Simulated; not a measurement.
# Ir4P8, a composed functional: a self-consistent calculation at fixed positions

Program: an electronic-structure code (development build), plane waves with its own PAW datasets. The cell is a known structure type with other elements put in, at an estimated volume. It was generated, and needn't be a real material.

## Input

Lengths are in Å, energies in eV and positions fractional. Keys for the starting density, mixing and convergence are left out.

```yaml
crystal:
  lattice:
    - [5.740562, 0.0, 0.0]
    - [0.0, 5.75649, 0.0]
    - [-2.299932, 0.0, 5.366931]
  atoms:
    - { symbol: Ir, position: [0.282, 0.0, 0.293] }
    - { symbol: Ir, position: [0.718, 0.5, 0.207] }
    - { symbol: Ir, position: [0.718, 0.0, 0.707] }
    - { symbol: Ir, position: [0.282, 0.5, 0.793] }
    - { symbol: P, position: [0.338, 0.366, 0.182] }
    - { symbol: P, position: [0.662, 0.866, 0.318] }
    - { symbol: P, position: [0.662, 0.634, 0.818] }
    - { symbol: P, position: [0.338, 0.134, 0.682] }
    - { symbol: P, position: [0.151, 0.625, 0.37] }
    - { symbol: P, position: [0.849, 0.125, 0.13] }
    - { symbol: P, position: [0.849, 0.375, 0.63] }
    - { symbol: P, position: [0.151, 0.875, 0.87] }
kpoints:
  mp_grid: { grid: [4, 3, 4], shift: [0.5, 0.0, 0.0] }
magnetization:
  spin_polarized: false
scf:
  occupations: { method: fermi_dirac }
  lower_state_search: "off"
hamiltonian:
  pseudopotentials: { kind: paw }
  xc: { exchange: b88, correlation: pbe }
basis:
  ecutwfc: 420
```

## Result

- Free energy: -53977.4442 eV per cell, -4498.1203 eV per atom (its zero depends on the PAW datasets)
- Energy extrapolated to zero smearing: -53977.4441 eV per cell
- Valence electrons: 108
- k-points at the start of the run: 16
- Spin: not polarised

Electrons near each atom are the smooth valence density's integral over a sphere (radii in Å: Ir 1.40, P 1.39). The spheres may overlap, only waves up to 11 Å⁻¹ are summed, and the values aren't ionic charges.

| Atom | Electrons |
|---|---|
| Ir 1 | 16.65 |
| Ir 2 | 16.65 |
| Ir 3 | 16.65 |
| Ir 4 | 16.65 |
| P 5 | 5.25 |
| P 6 | 5.25 |
| P 7 | 5.25 |
| P 8 | 5.25 |
| P 9 | 4.90 |
| P 10 | 4.90 |
| P 11 | 4.90 |
| P 12 | 4.90 |

Long-wave Fourier components of the smooth valence density, as its integral over the cell times exp(-iG·r), in electrons:

| h k l | d, Å | Re | Im |
|---|---|---|---|
| 1 0 0 | 5.277 | -10.5 | 0.00 |
| 0 1 1 | 3.925 | -10.8 | 0.00 |
| 0 1 -1 | 3.925 | -10.8 | 0.00 |
| 1 1 0 | 3.890 | -0.61 | 0.00 |
| 1 -1 0 | 3.890 | 0.61 | 0.00 |
| 1 1 -1 | 3.701 | 42.0 | 0.00 |
| 1 -1 -1 | 3.701 | 42.0 | 0.00 |
| 1 0 -2 | 2.897 | -11.8 | 0.00 |
| 0 2 0 | 2.878 | 37.4 | 0.00 |
| 1 1 1 | 2.788 | -24.8 | 0.00 |
| 1 -1 1 | 2.788 | -24.8 | 0.00 |
| 0 0 2 | 2.683 | -34.3 | 0.00 |
| 2 0 0 | 2.638 | -35.9 | 0.00 |
| 1 1 -2 | 2.588 | 2.31 | 0.00 |

This state isn't known to be the ground state.
